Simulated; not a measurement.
# Zn2Rh4Bi8, a composed functional: a self-consistent calculation at fixed positions

Program: an electronic-structure code (development build), plane waves with its own PAW datasets. The cell is a slab in vacuum. It was generated, and needn't be a real material.

## Input

Lengths are in Å, energies in eV and positions fractional. Keys for the starting density, mixing and convergence are left out.

```yaml
crystal:
  lattice:
    - [8.367949, 0.0, 0.0]
    - [4.245001, -6.859581, 0.0]
    - [0.0, 0.0, 22.64979788]
  atoms:
    - { symbol: Zn, position: [0.294034, 0.256729, 0.62472071] }
    - { symbol: Zn, position: [0.287816, 0.300908, 0.41455094] }
    - { symbol: Rh, position: [0.811167, 0.782637, 0.51199792] }
    - { symbol: Rh, position: [0.305556, 0.780634, 0.52632051] }
    - { symbol: Rh, position: [0.831682, 0.293202, 0.51975686] }
    - { symbol: Rh, position: [0.637381, 0.640806, 0.37527929] }
    - { symbol: Bi, position: [0.489495, 0.494048, 0.45769714] }
    - { symbol: Bi, position: [0.679982, 0.077467, 0.58353475] }
    - { symbol: Bi, position: [0.504466, 0.906265, 0.45834989] }
    - { symbol: Bi, position: [0.987456, 0.96225, 0.45947959] }
    - { symbol: Bi, position: [0.943729, 0.480942, 0.46066767] }
    - { symbol: Bi, position: [0.11496, 0.08446, 0.59010299] }
    - { symbol: Bi, position: [0.638345, 0.610289, 0.57984127] }
    - { symbol: Bi, position: [0.127824, 0.651598, 0.58514926] }
kpoints:
  mp_grid: { grid: [3, 3, 1], shift: [0.0, 0.0, 0.0] }
magnetization:
  spin_polarized: false
scf:
  occupations: { method: cold, width: 0.0329 }
  lower_state_search: "off"
hamiltonian:
  pseudopotentials: { kind: paw }
  xc: { exchange: { pbe: 0.56, b88: 0.44 }, correlation: pbe }
efield:
  axis: 3
  dipole_correction: true
  amplitude: -0.073
basis:
  ecutwfc: 420
```

## Result

- Free energy: -131611.1737 eV per cell, -9400.7981 eV per atom (its zero depends on the PAW datasets)
- Energy extrapolated to zero smearing: -131611.1736 eV per cell
- Valence electrons: 212
- k-points at the start of the run: 5
- Spin: not polarised

Electrons near each atom are the smooth valence density's integral over a sphere (radii in Å: Zn 1.40, Rh 1.40, Bi 1.40). The spheres may overlap, only waves up to 11 Å⁻¹ are summed, and the values aren't ionic charges.

| Atom | Electrons |
|---|---|
| Zn 1 | 11.05 |
| Zn 2 | 11.01 |
| Rh 3 | 16.66 |
| Rh 4 | 16.64 |
| Rh 5 | 16.53 |
| Rh 6 | 16.05 |
| Bi 7 | 12.91 |
| Bi 8 | 12.81 |
| Bi 9 | 12.97 |
| Bi 10 | 12.83 |
| Bi 11 | 13.09 |
| Bi 12 | 12.96 |
| Bi 13 | 12.87 |
| Bi 14 | 12.85 |

Long-wave Fourier components of the smooth valence density, as its integral over the cell times exp(-iG·r), in electrons:

| h k l | d, Å | Re | Im |
|---|---|---|---|
| 0 0 1 | 22.650 | -189 | 11.5 |
| 0 0 2 | 11.325 | 130 | -18.5 |
| 0 0 3 | 7.550 | -61.4 | 18.3 |
| 1 1 0 | 7.172 | -1.22 | -23.5 |
| 1 0 0 | 7.116 | -3.49 | 12.7 |
| 0 1 0 | 6.860 | -9.00 | 20.5 |
| 1 1 1 | 6.838 | -12.6 | 25.1 |
| 1 1 -1 | 6.838 | 7.77 | 15.5 |
| 1 0 1 | 6.788 | 10.1 | -3.06 |
| 1 0 -1 | 6.788 | -9.59 | -23.8 |
| 0 1 1 | 6.565 | 14.8 | -8.13 |
| 0 1 -1 | 6.565 | -1.83 | -32.5 |
| 1 1 2 | 6.059 | 24.1 | -22.7 |
| 1 1 -2 | 6.059 | -2.21 | -2.69 |

This state isn't known to be the ground state.
